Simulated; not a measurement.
# Al2P2Se6, LDA: a self-consistent calculation at fixed positions

Program: an electronic-structure code (development build), plane waves with its own PAW datasets. The cell is a crystal's, with a point defect. It was generated, and needn't be a real material.

## Input

Lengths are in Å, energies in eV and positions fractional. Keys for the starting density, mixing and convergence are left out.

```yaml
crystal:
  lattice:
    - [6.362659, -0.250196, 0.081899]
    - [-3.398006, 5.429983, 0.003635]
    - [0.230536, -3.482473, 6.791961]
  atoms:
    - { symbol: Al, position: [0.17426, 0.372434, 0.520103] }
    - { symbol: Al, position: [0.839381, 0.671119, 0.490541] }
    - { symbol: P, position: [0.407517, 0.151786, 0.241348] }
    - { symbol: Se, position: [0.078723, 0.468048, 0.254825] }
    - { symbol: Se, position: [0.704059, 0.761022, 0.191896] }
    - { symbol: Se, position: [0.59326, 0.880337, 0.769348] }
    - { symbol: Se, position: [0.899766, 0.502128, 0.739581] }
    - { symbol: Se, position: [0.255808, 0.226037, 0.745391] }
    - { symbol: P, position: [0.440498, 0.884195, 0.321993] }
    - { symbol: Se, position: [0.542679, 0.058497, 0.64331] }
kpoints:
  mp_grid: { grid: [4, 4, 3], shift: [0.0, 0.5, 0.5] }
magnetization:
  spin_polarized: false
scf:
  occupations: { method: fermi_dirac, width: 0.0103 }
  lower_state_search: "off"
hamiltonian:
  pseudopotentials: { kind: paw }
  xc: lda
basis:
  ecutwfc: 420
```

## Result

- Free energy: -34774.5222 eV per cell, -3477.4522 eV per atom (its zero depends on the PAW datasets)
- Energy extrapolated to zero smearing: -34774.5215 eV per cell
- Valence electrons: 112
- k-points at the start of the run: 24
- Spin: not polarised

Electrons near each atom are the smooth valence density's integral over a sphere (radii in Å: Al 1.40, P 1.39, Se 1.40). The spheres may overlap, only waves up to 11 Å⁻¹ are summed, and the values aren't ionic charges.

| Atom | Electrons |
|---|---|
| Al 1 | 2.00 |
| Al 2 | 1.79 |
| P 3 | 4.39 |
| Se 4 | 15.12 |
| Se 5 | 14.97 |
| Se 6 | 15.61 |
| Se 7 | 15.13 |
| Se 8 | 15.02 |
| P 9 | 5.13 |
| Se 10 | 16.09 |

Long-wave Fourier components of the smooth valence density, as its integral over the cell times exp(-iG·r), in electrons:

| h k l | d, Å | Re | Im |
|---|---|---|---|
| 0 0 1 | 6.819 | -9.57 | 19.3 |
| 1 -1 0 | 5.423 | -14.0 | 12.7 |
| 1 0 0 | 5.132 | -10.3 | 8.87 |
| 0 1 -1 | 5.101 | -21.7 | -8.22 |
| 1 -1 1 | 4.973 | 22.4 | -5.85 |
| 0 1 0 | 4.735 | 1.21 | 1.49 |
| 1 0 -1 | 4.620 | 5.35 | 17.2 |
| 1 -1 -1 | 3.764 | 3.58 | 12.6 |
| 1 0 1 | 3.724 | 2.86 | -9.67 |
| 0 1 -2 | 3.645 | 7.11 | 6.67 |
| 0 0 2 | 3.410 | -60.0 | -16.5 |
| 1 -1 2 | 3.335 | 2.38 | -8.67 |
| 0 1 1 | 3.265 | 10.6 | 21.9 |
| 1 -2 1 | 3.194 | -32.4 | -2.35 |

This state isn't known to be the ground state.
